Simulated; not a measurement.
# NaOCN, HSE06: a self-consistent calculation at fixed positions

Program: an electronic-structure code (development build), plane waves with its own PAW datasets. The cell matches entry 1010310 of the Crystallography Open Database, at 1.030 times its volume per atom.

## Input

Lengths are in Å, energies in eV and positions fractional. Keys for the starting density, mixing and convergence are left out.

```yaml
crystal:
  lattice:
    - [1.186753, -3.410761, 0.0]
    - [0.0, 1.911841, -3.063747]
    - [4.307942, 3.410761, 0.0]
  atoms:
    - { symbol: Na, position: [0.5, 0.5, 0.5] }
    - { symbol: O, position: [0.92, 0.08, 0.76] }
    - { symbol: C, position: [0.995, 0.005, 0.985] }
    - { symbol: "N", position: [0.075, 0.925, 0.225] }
kpoints:
  mp_grid: { grid: [4, 4, 2], shift: [0, 0, 0] }
magnetization:
  spin_polarized: false
scf:
  occupations: { method: fermi_dirac, width: 0.1404 }
hamiltonian:
  pseudopotentials: { kind: paw }
  xc: hse06
basis:
  ecutwfc: 420
```

## Result

The hybrid ran on the mesh above. Its free energy and density were then corrected to a 6×6×4 mesh, by adding the change that a PBE run showed between the two meshes.

- Free energy: -2689.5204 eV per cell, -672.3801 eV per atom (its zero depends on the PAW datasets)
- Valence electrons: 24
- k-points at the start of the run: 14
- Spin: not polarised

Electrons near each atom are the smooth valence density's integral over a sphere (radii in Å: Na 1.40, O 0.95, C 1.06, N 1.02). The spheres may overlap, only waves up to 11 Å⁻¹ are summed, and the values aren't ionic charges.

| Atom | Electrons |
|---|---|
| Na 1 | 8.28 |
| O 2 | 6.16 |
| C 3 | 5.79 |
| N 4 | 5.29 |

Long-wave Fourier components of the smooth valence density, as its integral over the cell times exp(-iG·r), in electrons:

| h k l | d, Å | Re | Im |
|---|---|---|---|
| 0 0 1 | 5.084 | -3.74 | 1.14 |
| 0 1 0 | 3.064 | 2.55 | -0.64 |
| 1 0 0 | 3.064 | 2.55 | 0.64 |
| 1 -1 -1 | 3.064 | 2.55 | -0.64 |
| 1 0 -1 | 2.894 | 12.9 | -1.09 |
| 0 1 1 | 2.894 | 12.9 | 1.09 |
| 1 -1 0 | 2.894 | 12.9 | 1.09 |
| 0 0 2 | 2.542 | 1.05 | -0.28 |
| 0 1 -1 | 2.418 | 5.14 | -0.98 |
| 1 0 1 | 2.418 | 5.14 | 0.98 |
| 1 -1 -2 | 2.418 | 5.14 | -0.98 |
| 0 1 2 | 2.184 | -8.82 | 0.50 |
| 1 0 -2 | 2.184 | -8.82 | -0.50 |
| 1 -1 1 | 2.184 | -8.82 | 0.50 |

This state isn't known to be the ground state.
